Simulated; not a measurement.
# GeCl4C2N2, PBEsol: a self-consistent calculation at fixed positions

Program: an electronic-structure code (development build), plane waves with its own PAW datasets. The system is an isolated atom, molecule or cluster in a periodic box.

## Input

Lengths are in Å, energies in eV and positions fractional. Keys for the starting density, mixing and convergence are left out.

```yaml
crystal:
  lattice:
    - [10.96251, 0.0, 0.0]
    - [0.0, 12.139118, 0.0]
    - [0.0, 0.0, 11.206571]
  atoms:
    - { symbol: Ge, position: [0.506056744, 0.49372706, 0.499444351] }
    - { symbol: Cl, position: [0.362852559, 0.595328138, 0.559333851] }
    - { symbol: Cl, position: [0.455099173, 0.532987628, 0.328752857] }
    - { symbol: Cl, position: [0.642607332, 0.405997514, 0.447211403] }
    - { symbol: Cl, position: [0.549885759, 0.461397182, 0.671247143] }
    - { symbol: C, position: [0.396099646, 0.381057952, 0.502170287] }
    - { symbol: "N", position: [0.336071962, 0.30349753, 0.496638328] }
    - { symbol: C, position: [0.599871463, 0.621456566, 0.504747437] }
    - { symbol: "N", position: [0.663928038, 0.69650247, 0.499352192] }
kpoints:
  mp_grid: { grid: [1, 1, 1], shift: [0.0, 0.0, 0.0] }
magnetization:
  spin_polarized: false
scf:
  occupations: { method: gaussian, width: 0.0248 }
  lower_state_search: "off"
hamiltonian:
  pseudopotentials: { kind: paw }
  xc: pbesol
basis:
  ecutwfc: 420
```

## Result

- Free energy: -9739.5062 eV per cell, -1082.1674 eV per atom (its zero depends on the PAW datasets)
- Energy extrapolated to zero smearing: -9739.4937 eV per cell
- Valence electrons: 60
- k-points at the start of the run: 1
- Spin: not polarised

Electrons near each atom are the smooth valence density's integral over a sphere (radii in Å: Ge 1.40, Cl 1.28, C 1.06, N 1.02). The spheres may overlap, only waves up to 11 Å⁻¹ are summed, and the values aren't ionic charges.

| Atom | Electrons |
|---|---|
| Ge 1 | 15.38 |
| Cl 2 | 6.18 |
| Cl 3 | 6.24 |
| Cl 4 | 6.38 |
| Cl 5 | 6.27 |
| C 6 | 4.84 |
| N 7 | 5.22 |
| C 8 | 4.79 |
| N 9 | 5.21 |

Long-wave Fourier components of the smooth valence density, as its integral over the cell times exp(-iG·r), in electrons:

| h k l | d, Å | Re | Im |
|---|---|---|---|
| 0 1 0 | 12.139 | -46.3 | -0.66 |
| 0 0 1 | 11.207 | -49.7 | 0.24 |
| 1 0 0 | 10.963 | -45.6 | 0.76 |
| 0 1 1 | 8.234 | 37.1 | 0.41 |
| 0 1 -1 | 8.234 | 37.3 | 0.76 |
| 1 1 0 | 8.136 | 32.5 | -0.20 |
| 1 -1 0 | 8.136 | 42.0 | -1.24 |
| 1 0 1 | 7.837 | 36.9 | -0.86 |
| 1 0 -1 | 7.837 | 36.9 | -0.52 |
| 1 1 1 | 6.584 | -24.4 | 0.52 |
| 1 1 -1 | 6.584 | -23.9 | -0.10 |
| 1 -1 1 | 6.584 | -33.7 | 0.98 |
| 1 -1 -1 | 6.584 | -35.9 | 1.22 |
| 0 2 0 | 6.070 | 20.3 | 1.29 |

This state isn't known to be the ground state.
